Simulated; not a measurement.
# Gd3Ga3Mg3, r2SCAN: a self-consistent calculation at fixed positions

Program: an electronic-structure code (development build), plane waves with its own PAW datasets. The cell is a known structure type with other elements put in, then strained and with its atoms displaced. It was generated, and needn't be a real material.

## Input

Lengths are in Å, energies in eV and positions fractional. Keys for the starting density, mixing and convergence are left out.

```yaml
crystal:
  lattice:
    - [3.663386, 6.361591, 0.011236]
    - [-3.649265, 6.353438, -0.009445]
    - [0.012529, 0.000626, 4.43402]
  atoms:
    - { symbol: Gd, position: [0.416596, 0.586061, 0.026407] }
    - { symbol: Gd, position: [0.57246, 0.016233, 0.967516] }
    - { symbol: Gd, position: [0.985886, 0.434938, 0.990136] }
    - { symbol: Ga, position: [0.986272, 0.00954, 0.994096] }
    - { symbol: Ga, position: [0.342602, 0.324813, 0.516544] }
    - { symbol: Ga, position: [0.66645, 0.669114, 0.529396] }
    - { symbol: Mg, position: [0.738446, 0.225669, 0.508157] }
    - { symbol: Mg, position: [0.275807, 0.965293, 0.511072] }
    - { symbol: Mg, position: [0.987192, 0.769364, 0.487124] }
kpoints:
  mp_grid: { grid: [3, 3, 4], shift: [0.0, 0.0, 0.0] }
magnetization:
  spin_polarized: false
scf:
  occupations: { method: fermi_dirac }
  lower_state_search: standard
hamiltonian:
  pseudopotentials: { kind: paw }
  xc: r2scan
basis:
  ecutwfc: 500
```

## Result

- Free energy: -45168.6988 eV per cell, -5018.7443 eV per atom (its zero depends on the PAW datasets)
- Energy extrapolated to zero smearing: -45168.4489 eV per cell
- Valence electrons: 123
- k-points at the start of the run: 19
- Spin: not polarised

Electrons near each atom are the smooth valence density's integral over a sphere (radii in Å: Gd 1.40, Ga 1.40, Mg 1.40). The spheres may overlap, only waves up to 11 Å⁻¹ are summed, and the values aren't ionic charges.

| Atom | Electrons |
|---|---|
| Gd 1 | 15.83 |
| Gd 2 | 15.86 |
| Gd 3 | 15.81 |
| Ga 4 | 12.09 |
| Ga 5 | 12.15 |
| Ga 6 | 12.18 |
| Mg 7 | 9.04 |
| Mg 8 | 9.00 |
| Mg 9 | 8.99 |

Long-wave Fourier components of the smooth valence density, as its integral over the cell times exp(-iG·r), in electrons:

| h k l | d, Å | Re | Im |
|---|---|---|---|
| 1 1 0 | 6.357 | -1.78 | 3.02 |
| 1 0 0 | 6.345 | -5.77 | 2.65 |
| 0 1 0 | 6.333 | -0.16 | 1.32 |
| 0 0 1 | 4.434 | 4.91 | 5.27 |
| 2 1 0 | 3.671 | 5.72 | -6.77 |
| 1 2 0 | 3.663 | 15.3 | 10.1 |
| 1 -1 0 | 3.656 | 4.11 | 5.14 |
| 1 0 1 | 3.643 | 2.97 | -1.36 |
| 0 1 -1 | 3.640 | -1.52 | -4.87 |
| 1 1 1 | 3.637 | 3.90 | -6.83 |
| 1 1 -1 | 3.636 | 2.36 | 4.14 |
| 1 0 -1 | 3.626 | 8.43 | 1.87 |
| 0 1 1 | 3.624 | 2.11 | 1.13 |
| 2 2 0 | 3.179 | 14.0 | 2.64 |

This state isn't known to be the ground state.
